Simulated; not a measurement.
# Ru2SiIn2, PBE: a self-consistent calculation at fixed positions

Program: an electronic-structure code (development build), plane waves with its own PAW datasets. The cell is a known structure type with other elements put in, at an estimated volume. It was generated, and needn't be a real material.

## Input

Lengths are in Å, energies in eV and positions fractional. Keys for the starting density, mixing and convergence are left out.

```yaml
crystal:
  lattice:
    - [0.0, 4.331461, 0.0]
    - [4.331461, 0.0, 0.0]
    - [2.16573, 2.16573, -5.091473]
  atoms:
    - { symbol: Ru, position: [0.75, 0.25, 0.5] }
    - { symbol: Ru, position: [0.25, 0.75, 0.5] }
    - { symbol: Si, position: [0.0, 0.0, 0.0] }
    - { symbol: In, position: [0.375, 0.375, 0.25] }
    - { symbol: In, position: [0.625, 0.625, 0.75] }
kpoints:
  mp_grid: { grid: [5, 5, 4], shift: [0.0, 0.0, 0.0] }
magnetization:
  spin_polarized: false
scf:
  occupations: { method: fermi_dirac, width: 0.017 }
  lower_state_search: "off"
hamiltonian:
  pseudopotentials: { kind: paw }
  xc: pbe
basis:
  ecutwfc: 420
```

## Result

- Free energy: -23583.2254 eV per cell, -4716.6451 eV per atom (its zero depends on the PAW datasets)
- Energy extrapolated to zero smearing: -23583.2200 eV per cell
- Valence electrons: 62
- k-points at the start of the run: 33
- Spin: not polarised

Electrons near each atom are the smooth valence density's integral over a sphere (radii in Å: Ru 1.40, Si 1.40, In 1.40). The spheres may overlap, only waves up to 11 Å⁻¹ are summed, and the values aren't ionic charges.

| Atom | Electrons |
|---|---|
| Ru 1 | 15.24 |
| Ru 2 | 15.24 |
| Si 3 | 2.66 |
| In 4 | 12.00 |
| In 5 | 12.00 |

Long-wave Fourier components of the smooth valence density, as its integral over the cell times exp(-iG·r), in electrons:

| h k l | d, Å | Re | Im |
|---|---|---|---|
| 0 0 1 | 5.091 | -24.2 | 0.00 |
| 0 1 1 | 3.986 | -11.3 | 0.00 |
| 1 0 1 | 3.986 | -11.3 | 0.00 |
| 0 1 0 | 3.986 | -11.3 | 0.00 |
| 1 0 0 | 3.986 | -11.3 | 0.00 |
| 1 1 1 | 3.063 | -3.33 | 0.00 |
| 1 -1 0 | 3.063 | -3.34 | 0.00 |
| 0 1 2 | 2.672 | 10.2 | 0.00 |
| 1 0 2 | 2.672 | 10.2 | 0.00 |
| 0 1 -1 | 2.672 | 10.2 | 0.00 |
| 1 0 -1 | 2.672 | 10.2 | 0.00 |
| 1 1 2 | 2.624 | 17.4 | 0.00 |
| 1 1 0 | 2.624 | 17.4 | 0.00 |
| 1 -1 1 | 2.624 | 17.4 | 0.00 |

This state isn't known to be the ground state.
